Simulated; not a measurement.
# Na4Ge3Al4, a composed functional: a self-consistent calculation at fixed positions

Program: an electronic-structure code (development build), plane waves with its own PAW datasets. The cell is a crystal's, with a point defect. It was generated, and needn't be a real material.

## Input

Lengths are in Å, energies in eV and positions fractional. Keys for the starting density, mixing and convergence are left out.

```yaml
crystal:
  lattice:
    - [8.456185, -0.079517, -0.085212]
    - [-0.039759, 4.210047, -0.003715]
    - [4.1521, -0.046384, 7.393488]
  atoms:
    - { symbol: Na, position: [0.312081, 0.252092, 0.609907] }
    - { symbol: Na, position: [0.812881, 0.2534, 0.619454] }
    - { symbol: Na, position: [0.178889, 0.757993, 0.387237] }
    - { symbol: Na, position: [0.683785, 0.751907, 0.380765] }
    - { symbol: Ge, position: [0.516851, 0.251958, 0.214698] }
    - { symbol: Ge, position: [0.480523, 0.746296, 0.785882] }
    - { symbol: Ge, position: [0.987759, 0.755775, 0.777157] }
    - { symbol: Al, position: [0.373031, 0.24905, 0.999635] }
    - { symbol: Al, position: [0.880963, 0.259201, 0.000238] }
    - { symbol: Al, position: [0.120085, 0.763491, 0.00197] }
    - { symbol: Al, position: [0.628608, 0.74179, 0.995494] }
kpoints:
  mp_grid: { grid: [3, 4, 3], shift: [0.5, 0.0, 0.0] }
magnetization:
  spin_polarized: false
scf:
  occupations: { method: fermi_dirac }
  lower_state_search: "off"
hamiltonian:
  pseudopotentials: { kind: paw }
  xc: { exchange: { rpbe: 0.34, slater: 0.66 }, correlation: lda }
basis:
  ecutwfc: 420
```

## Result

- Free energy: -20790.4152 eV per cell, -1890.0377 eV per atom (its zero depends on the PAW datasets)
- Energy extrapolated to zero smearing: -20790.3622 eV per cell
- Valence electrons: 90
- k-points at the start of the run: 19
- Spin: not polarised

Electrons near each atom are the smooth valence density's integral over a sphere (radii in Å: Na 1.40, Ge 1.40, Al 1.40). The spheres may overlap, only waves up to 11 Å⁻¹ are summed, and the values aren't ionic charges.

| Atom | Electrons |
|---|---|
| Na 1 | 8.25 |
| Na 2 | 8.24 |
| Na 3 | 8.24 |
| Na 4 | 8.25 |
| Ge 5 | 12.98 |
| Ge 6 | 13.00 |
| Ge 7 | 12.99 |
| Al 8 | 1.99 |
| Al 9 | 1.95 |
| Al 10 | 1.92 |
| Al 11 | 2.06 |

Long-wave Fourier components of the smooth valence density, as its integral over the cell times exp(-iG·r), in electrons:

| h k l | d, Å | Re | Im |
|---|---|---|---|
| 0 0 1 | 7.435 | -7.70 | 12.8 |
| 1 0 0 | 7.414 | -12.5 | 0.86 |
| 1 0 1 | 7.286 | -1.70 | 13.4 |
| 1 0 -1 | 4.314 | -4.64 | -10.9 |
| 1 0 2 | 4.238 | 10.5 | 1.57 |
| 2 0 1 | 4.227 | 0.84 | 11.4 |
| 0 1 0 | 4.210 | 0.19 | 11.5 |
| 0 0 2 | 3.717 | -22.6 | 3.56 |
| 2 0 0 | 3.707 | 12.7 | 1.19 |
| 1 -1 0 | 3.685 | -0.46 | -11.4 |
| 1 -1 1 | 3.672 | -11.2 | -0.82 |
| 0 1 -1 | 3.666 | 12.6 | 2.05 |
| 0 1 1 | 3.660 | -13.0 | 1.67 |
| 2 0 2 | 3.643 | -13.2 | 2.50 |

This state isn't known to be the ground state.
